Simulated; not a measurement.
# Sn2Zr2F12, PBE: a self-consistent calculation at fixed positions

Program: an electronic-structure code (development build), plane waves with its own PAW datasets. The cell matches entry 1567866 of the Crystallography Open Database, at 1.014 times its volume per atom.

## Input

Lengths are in Å, energies in eV and positions fractional. Keys for the starting density, mixing and convergence are left out.

```yaml
crystal:
  lattice:
    - [6.641856, 0.0, 0.0]
    - [0.0, 5.274087, 0.0]
    - [-2.883897, 0.0, 6.405299]
  atoms:
    - { symbol: Sn, position: [0.75, 0.031, 0.25] }
    - { symbol: Sn, position: [0.25, 0.969, 0.75] }
    - { symbol: Zr, position: [0.75, 0.48265, 0.75] }
    - { symbol: Zr, position: [0.25, 0.51735, 0.25] }
    - { symbol: F, position: [0.6795, 0.205, 0.9173] }
    - { symbol: F, position: [0.8205, 0.205, 0.5827] }
    - { symbol: F, position: [0.3205, 0.795, 0.0827] }
    - { symbol: F, position: [0.1795, 0.795, 0.4173] }
    - { symbol: F, position: [0.9184, 0.6849, 0.0332] }
    - { symbol: F, position: [0.5816, 0.6849, 0.4668] }
    - { symbol: F, position: [0.0816, 0.3151, 0.9668] }
    - { symbol: F, position: [0.4184, 0.3151, 0.5332] }
    - { symbol: F, position: [0.5101, 0.6842, 0.8082] }
    - { symbol: F, position: [0.9899, 0.6842, 0.6918] }
    - { symbol: F, position: [0.4899, 0.3158, 0.1918] }
    - { symbol: F, position: [0.0101, 0.3158, 0.3082] }
kpoints:
  mp_grid: { grid: [3, 4, 3], shift: [0.5, 0.5, 0.5] }
magnetization:
  spin_polarized: false
scf:
  occupations: { method: fermi_dirac }
  lower_state_search: "off"
hamiltonian:
  pseudopotentials: { kind: paw }
  xc: pbe
basis:
  ecutwfc: 420
```

## Result

- Free energy: -30133.9619 eV per cell, -1883.3726 eV per atom (its zero depends on the PAW datasets)
- Energy extrapolated to zero smearing: -30133.9619 eV per cell
- Valence electrons: 136
- k-points at the start of the run: 10
- Spin: not polarised

Electrons near each atom are the smooth valence density's integral over a sphere (radii in Å: Sn 1.40, Zr 1.40, F 0.96). The spheres may overlap, only waves up to 11 Å⁻¹ are summed, and the values aren't ionic charges.

| Atom | Electrons |
|---|---|
| Sn 1 | 11.96 |
| Sn 2 | 11.96 |
| Zr 3 | 10.18 |
| Zr 4 | 10.18 |
| F 5 | 6.73 |
| F 6 | 6.73 |
| F 7 | 6.73 |
| F 8 | 6.73 |
| F 9 | 6.74 |
| F 10 | 6.74 |
| F 11 | 6.74 |
| F 12 | 6.74 |
| F 13 | 6.74 |
| F 14 | 6.74 |
| F 15 | 6.74 |
| F 16 | 6.74 |

Long-wave Fourier components of the smooth valence density, as its integral over the cell times exp(-iG·r), in electrons:

| h k l | d, Å | Re | Im |
|---|---|---|---|
| 1 0 -1 | 5.729 | 9.48 | 0.00 |
| 0 1 0 | 5.274 | -9.39 | 0.00 |
| 0 1 1 | 4.072 | -6.64 | 0.00 |
| 0 1 -1 | 4.072 | 6.64 | 0.00 |
| 1 1 0 | 3.977 | 14.0 | 0.00 |
| 1 -1 0 | 3.977 | -14.0 | 0.00 |
| 1 1 -1 | 3.880 | -37.2 | 0.00 |
| 1 -1 -1 | 3.880 | -37.2 | 0.00 |
| 1 0 1 | 3.706 | -2.00 | 0.00 |
| 0 0 2 | 3.203 | -13.9 | 0.00 |
| 1 1 1 | 3.032 | 17.9 | 0.00 |
| 1 -1 1 | 3.032 | 17.9 | 0.00 |
| 2 0 0 | 3.028 | -8.52 | 0.00 |
| 1 1 -2 | 2.906 | -15.1 | 0.00 |

This state isn't known to be the ground state.
